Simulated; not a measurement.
# CaF6Ti, r2SCAN +U: a self-consistent calculation at fixed positions

Program: an electronic-structure code (development build), plane waves with its own PAW datasets. The cell is strained, with displaced atoms. It was generated, and needn't be a real material.

## Input

Lengths are in Å, energies in eV and positions fractional. Keys for the starting density, mixing and convergence are left out.

```yaml
crystal:
  lattice:
    - [2.94777, 1.700306, 4.813635]
    - [-2.950974, 1.703304, 4.814536]
    - [-2.946775, -5.109097, 0.002279]
  atoms:
    - { symbol: Ca, position: [0.00778, 0.493348, 0.505488] }
    - { symbol: F, position: [0.465995, 0.723214, 0.231124] }
    - { symbol: F, position: [0.950017, 0.231558, 0.715054] }
    - { symbol: F, position: [0.958527, 0.231245, 0.235358] }
    - { symbol: F, position: [0.534202, 0.279314, 0.766112] }
    - { symbol: F, position: [0.041628, 0.767344, 0.767829] }
    - { symbol: F, position: [0.035766, 0.77061, 0.274987] }
    - { symbol: Ti, position: [0.010209, 0.995935, 0.006127] }
kpoints:
  mp_grid: { grid: [4, 4, 4], shift: [0.0, 0.0, 0.0] }
magnetization:
  spin_polarized: false
scf:
  occupations: { method: fermi_dirac }
hamiltonian:
  pseudopotentials: { kind: paw }
  xc: r2scan
  hubbard:
    projectors: all-electron-ortho-atomic
    sites: [{ species: Ti, l: d, u_eff: 1.77 }]
basis:
  ecutwfc: 500
```

## Result

- Free energy: -9195.8234 eV per cell, -1149.4779 eV per atom (its zero depends on the PAW datasets)
- Energy extrapolated to zero smearing: -9195.8234 eV per cell
- Valence electrons: 64
- k-points at the start of the run: 36
- Spin: not polarised

Electrons near each atom are the smooth valence density's integral over a sphere (radii in Å: Ca 1.40, F 0.96, Ti 1.40). The spheres may overlap, only waves up to 11 Å⁻¹ are summed, and the values aren't ionic charges.

| Atom | Electrons |
|---|---|
| Ca 1 | 8.55 |
| F 2 | 6.74 |
| F 3 | 6.73 |
| F 4 | 6.74 |
| F 5 | 6.73 |
| F 6 | 6.74 |
| F 7 | 6.73 |
| Ti 8 | 11.32 |

Eigenvalues of the Hubbard occupation matrices (for one spin):

- Ti 8 3d: 0.13 0.14 0.14 0.25 0.25

Long-wave Fourier components of the smooth valence density, as its integral over the cell times exp(-iG·r), in electrons:

| h k l | d, Å | Re | Im |
|---|---|---|---|
| 0 0 1 | 4.819 | 1.90 | -0.13 |
| 0 1 0 | 4.818 | 2.37 | -0.09 |
| 1 1 0 | 4.815 | 16.4 | -0.10 |
| 1 0 -1 | 4.814 | 1.93 | -0.12 |
| 1 0 0 | 4.172 | 27.3 | -0.33 |
| 0 1 1 | 4.171 | 27.1 | 0.31 |
| 1 1 -1 | 4.170 | 27.2 | 0.07 |
| 0 1 -1 | 2.952 | 1.44 | 1.64 |
| 1 1 1 | 2.950 | 2.24 | -0.07 |
| 1 -1 -1 | 2.949 | 1.43 | -0.50 |
| 1 2 0 | 2.949 | 2.49 | -0.43 |
| 1 0 -2 | 2.949 | 1.49 | -0.01 |
| 2 1 -1 | 2.947 | 2.50 | -0.76 |
| 1 0 1 | 2.517 | -2.77 | -0.62 |

This state isn't known to be the ground state.
